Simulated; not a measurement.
# Sr2N4H8, a composed functional: a self-consistent calculation at fixed positions

Program: an electronic-structure code (development build), plane waves with its own PAW datasets. The cell matches entry 1535849 of the Crystallography Open Database, at 1.004 times its volume per atom.

## Input

Lengths are in Å, energies in eV and positions fractional. Keys for the starting density, mixing and convergence are left out.

```yaml
crystal:
  lattice:
    - [0.0, 5.457696, 0.0]
    - [5.457696, 0.0, 0.0]
    - [2.728848, 2.728848, -5.4617]
  atoms:
    - { symbol: Sr, position: [0.0, 0.0, 0.0] }
    - { symbol: Sr, position: [0.75, 0.25, 0.5] }
    - { symbol: "N", position: [0.24, 0.24, 0.52] }
    - { symbol: "N", position: [0.99, 0.49, 0.02] }
    - { symbol: "N", position: [0.51, 0.01, 0.98] }
    - { symbol: "N", position: [0.76, 0.76, 0.48] }
    - { symbol: H, position: [0.86, 0.7, 0.6] }
    - { symbol: H, position: [0.45, 0.79, 0.1] }
    - { symbol: H, position: [0.54, 0.7, 0.6] }
    - { symbol: H, position: [0.45, 0.11, 0.1] }
    - { symbol: H, position: [0.89, 0.55, 0.9] }
    - { symbol: H, position: [0.3, 0.14, 0.4] }
    - { symbol: H, position: [0.21, 0.55, 0.9] }
    - { symbol: H, position: [0.3, 0.46, 0.4] }
kpoints:
  mp_grid: { grid: [4, 4, 4], shift: [0.0, 0.0, 0.5] }
magnetization:
  spin_polarized: false
scf:
  occupations: { method: fermi_dirac }
  lower_state_search: "off"
hamiltonian:
  pseudopotentials: { kind: paw }
  xc: { exchange: { slater: 0.8, b88: 0.2 }, correlation: pbesol }
basis:
  ecutwfc: 420
```

## Result

- Free energy: -8497.3315 eV per cell, -606.9522 eV per atom (its zero depends on the PAW datasets)
- Energy extrapolated to zero smearing: -8497.3314 eV per cell
- Valence electrons: 48
- k-points at the start of the run: 11
- Spin: not polarised

Electrons near each atom are the smooth valence density's integral over a sphere (radii in Å: Sr 1.40, N 1.02, H 0.66). The spheres may overlap, only waves up to 11 Å⁻¹ are summed, and the values aren't ionic charges.

| Atom | Electrons |
|---|---|
| Sr 1 | 8.07 |
| Sr 2 | 8.07 |
| N 3 | 5.04 |
| N 4 | 5.04 |
| N 5 | 5.04 |
| N 6 | 5.04 |
| H 7 | 0.83 |
| H 8 | 0.83 |
| H 9 | 0.83 |
| H 10 | 0.83 |
| H 11 | 0.83 |
| H 12 | 0.83 |
| H 13 | 0.83 |
| H 14 | 0.83 |

Long-wave Fourier components of the smooth valence density, as its integral over the cell times exp(-iG·r), in electrons:

| h k l | d, Å | Re | Im |
|---|---|---|---|
| 0 1 0 | 4.882 | 6.38 | -6.38 |
| 0 1 1 | 4.882 | 6.38 | 6.38 |
| 1 0 0 | 4.882 | 6.38 | 6.38 |
| 1 0 1 | 4.882 | 6.38 | -6.38 |
| 1 1 0 | 3.152 | -6.65 | 0.00 |
| 1 1 2 | 3.152 | -6.65 | 0.00 |
| 1 -1 1 | 3.152 | -6.65 | 0.00 |
| 1 -1 -1 | 3.152 | -6.65 | 0.00 |
| 0 1 2 | 3.029 | 4.46 | -4.46 |
| 0 1 -1 | 3.029 | 4.46 | 4.46 |
| 1 0 2 | 3.029 | 4.46 | 4.46 |
| 1 0 -1 | 3.029 | 4.46 | -4.46 |
| 0 0 2 | 2.731 | 22.0 | 0.00 |
| 0 2 1 | 2.729 | 22.3 | 0.00 |

This state isn't known to be the ground state.
